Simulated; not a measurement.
# Ru4Al4, PBE: a self-consistent calculation at fixed positions

Program: an electronic-structure code (development build), plane waves with its own PAW datasets. The cell is strained, with displaced atoms. It was generated, and needn't be a real material.

## Input

Lengths are in Å, energies in eV and positions fractional. Keys for the starting density, mixing and convergence are left out.

```yaml
crystal:
  lattice:
    - [2.945462, 3.022975, -2.881156]
    - [-2.937424, 2.923637, 2.789855]
    - [3.047896, -0.041632, 2.941958]
  atoms:
    - { symbol: Ru, position: [0.189924, 0.21075, 0.520772] }
    - { symbol: Ru, position: [0.777201, 0.686802, 0.467063] }
    - { symbol: Ru, position: [0.506986, 0.956304, 0.009571] }
    - { symbol: Ru, position: [0.983574, 0.515585, 0.070758] }
    - { symbol: Al, position: [0.982435, 0.995801, 0.973052] }
    - { symbol: Al, position: [0.439556, 0.483846, 0.945206] }
    - { symbol: Al, position: [0.812635, 0.284537, 0.464707] }
    - { symbol: Al, position: [0.236442, 0.758616, 0.493875] }
kpoints:
  mp_grid: { grid: [4, 4, 4], shift: [0.0, 0.0, 0.0] }
magnetization:
  spin_polarized: false
scf:
  occupations: { method: fermi_dirac, width: 0.0206 }
  lower_state_search: "off"
hamiltonian:
  pseudopotentials: { kind: paw }
  xc: pbe
basis:
  ecutwfc: 420
```

## Result

- Free energy: -25663.0805 eV per cell, -3207.8851 eV per atom (its zero depends on the PAW datasets)
- Energy extrapolated to zero smearing: -25663.0766 eV per cell
- Valence electrons: 76
- k-points at the start of the run: 36
- Spin: not polarised

Electrons near each atom are the smooth valence density's integral over a sphere (radii in Å: Ru 1.40, Al 1.40). The spheres may overlap, only waves up to 11 Å⁻¹ are summed, and the values aren't ionic charges.

| Atom | Electrons |
|---|---|
| Ru 1 | 15.79 |
| Ru 2 | 15.89 |
| Ru 3 | 15.45 |
| Ru 4 | 16.01 |
| Al 5 | 3.01 |
| Al 6 | 2.86 |
| Al 7 | 4.06 |
| Al 8 | 3.17 |

Long-wave Fourier components of the smooth valence density, as its integral over the cell times exp(-iG·r), in electrons:

| h k l | d, Å | Re | Im |
|---|---|---|---|
| 1 0 0 | 4.863 | 7.94 | 2.05 |
| 0 1 0 | 4.750 | -2.50 | 4.05 |
| 0 0 1 | 4.233 | -0.98 | -6.62 |
| 1 -1 0 | 4.082 | -1.20 | -2.98 |
| 0 1 -1 | 3.221 | -1.53 | -0.62 |
| 1 0 1 | 3.200 | -2.83 | -2.98 |
| 1 0 -1 | 3.185 | -10.9 | 4.69 |
| 0 1 1 | 3.103 | 5.85 | 8.99 |
| 1 -1 1 | 2.993 | -35.1 | 10.2 |
| 1 1 0 | 2.972 | -34.3 | -10.2 |
| 1 -1 -1 | 2.886 | -30.4 | 0.65 |
| 2 -1 0 | 2.498 | 9.03 | -6.37 |
| 1 1 -1 | 2.456 | -0.93 | 0.04 |
| 1 -2 0 | 2.452 | -4.49 | 10.1 |

This state isn't known to be the ground state.
